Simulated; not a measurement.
# B2La5N6, r2SCAN: a self-consistent calculation at fixed positions

Program: an electronic-structure code (development build), plane waves with its own PAW datasets. The cell is strained, with displaced atoms. It was generated, and needn't be a real material.

## Input

Lengths are in Å, energies in eV and positions fractional. Keys for the starting density, mixing and convergence are left out.

```yaml
crystal:
  lattice:
    - [-8.0e-05, 3.72836, 0.000717]
    - [6.368538, -1.864317, 0.001416]
    - [2.537766, -0.001754, -8.853343]
  atoms:
    - { symbol: B, position: [0.9578, 0.905548, 0.587371] }
    - { symbol: B, position: [0.065821, 0.099759, 0.413236] }
    - { symbol: La, position: [0.352142, 0.760012, 0.363655] }
    - { symbol: La, position: [0.66142, 0.249318, 0.624646] }
    - { symbol: La, position: [0.255155, 0.594203, 0.824569] }
    - { symbol: La, position: [0.714305, 0.399003, 0.165059] }
    - { symbol: "N", position: [0.986971, 0.071734, 0.27175] }
    - { symbol: "N", position: [0.956603, 0.937627, 0.753931] }
    - { symbol: "N", position: [0.364865, 0.705859, 0.068854] }
    - { symbol: "N", position: [0.666339, 0.297509, 0.923944] }
    - { symbol: La, position: [0.97082, 0.002184, 0.009648] }
    - { symbol: "N", position: [0.199156, 0.376175, 0.412782] }
    - { symbol: "N", position: [0.806092, 0.670959, 0.587005] }
kpoints:
  mp_grid: { grid: [5, 3, 2], shift: [0.0, 0.0, 0.0] }
magnetization:
  spin_polarized: false
scf:
  occupations: { method: gaussian, width: 0.0349 }
  lower_state_search: "off"
hamiltonian:
  pseudopotentials: { kind: paw }
  xc: r2scan
basis:
  ecutwfc: 500
```

## Result

- Free energy: -33963.4549 eV per cell, -2612.5735 eV per atom (its zero depends on the PAW datasets)
- Energy extrapolated to zero smearing: -33963.4539 eV per cell
- Valence electrons: 91
- k-points at the start of the run: 16
- Spin: not polarised

Electrons near each atom are the smooth valence density's integral over a sphere (radii in Å: B 1.15, La 1.40, N 1.02). The spheres may overlap, only waves up to 11 Å⁻¹ are summed, and the values aren't ionic charges.

| Atom | Electrons |
|---|---|
| B 1 | 3.65 |
| B 2 | 3.76 |
| La 3 | 8.26 |
| La 4 | 8.19 |
| La 5 | 8.23 |
| La 6 | 8.24 |
| N 7 | 5.13 |
| N 8 | 4.89 |
| N 9 | 4.77 |
| N 10 | 4.81 |
| La 11 | 8.29 |
| N 12 | 4.83 |
| N 13 | 4.96 |

Long-wave Fourier components of the smooth valence density, as the integral over the cell of the density times exp(-iG·r), in electrons:

| h k l | d, Å | Re | Im |
|---|---|---|---|
| 0 0 1 | 8.854 | 0.98 | -0.50 |
| 0 1 0 | 6.122 | -0.36 | 0.16 |
| 0 1 1 | 5.844 | -1.54 | -0.80 |
| 0 1 -1 | 4.491 | 1.72 | 0.10 |
| 0 0 2 | 4.427 | 1.54 | 0.38 |
| 0 1 2 | 4.174 | -1.87 | -0.47 |
| 1 0 0 | 3.567 | 6.80 | 2.68 |
| 1 -1 0 | 3.567 | 1.52 | 3.18 |
| 1 -1 -1 | 3.405 | -7.91 | 0.63 |
| 1 0 1 | 3.404 | -6.60 | 2.39 |
| 1 0 -1 | 3.220 | 3.76 | 0.23 |
| 1 -1 1 | 3.220 | 2.48 | 0.30 |
| 0 1 -2 | 3.194 | 0.09 | -0.25 |
| 0 2 1 | 3.176 | 9.35 | -0.59 |

This state isn't known to be the ground state.
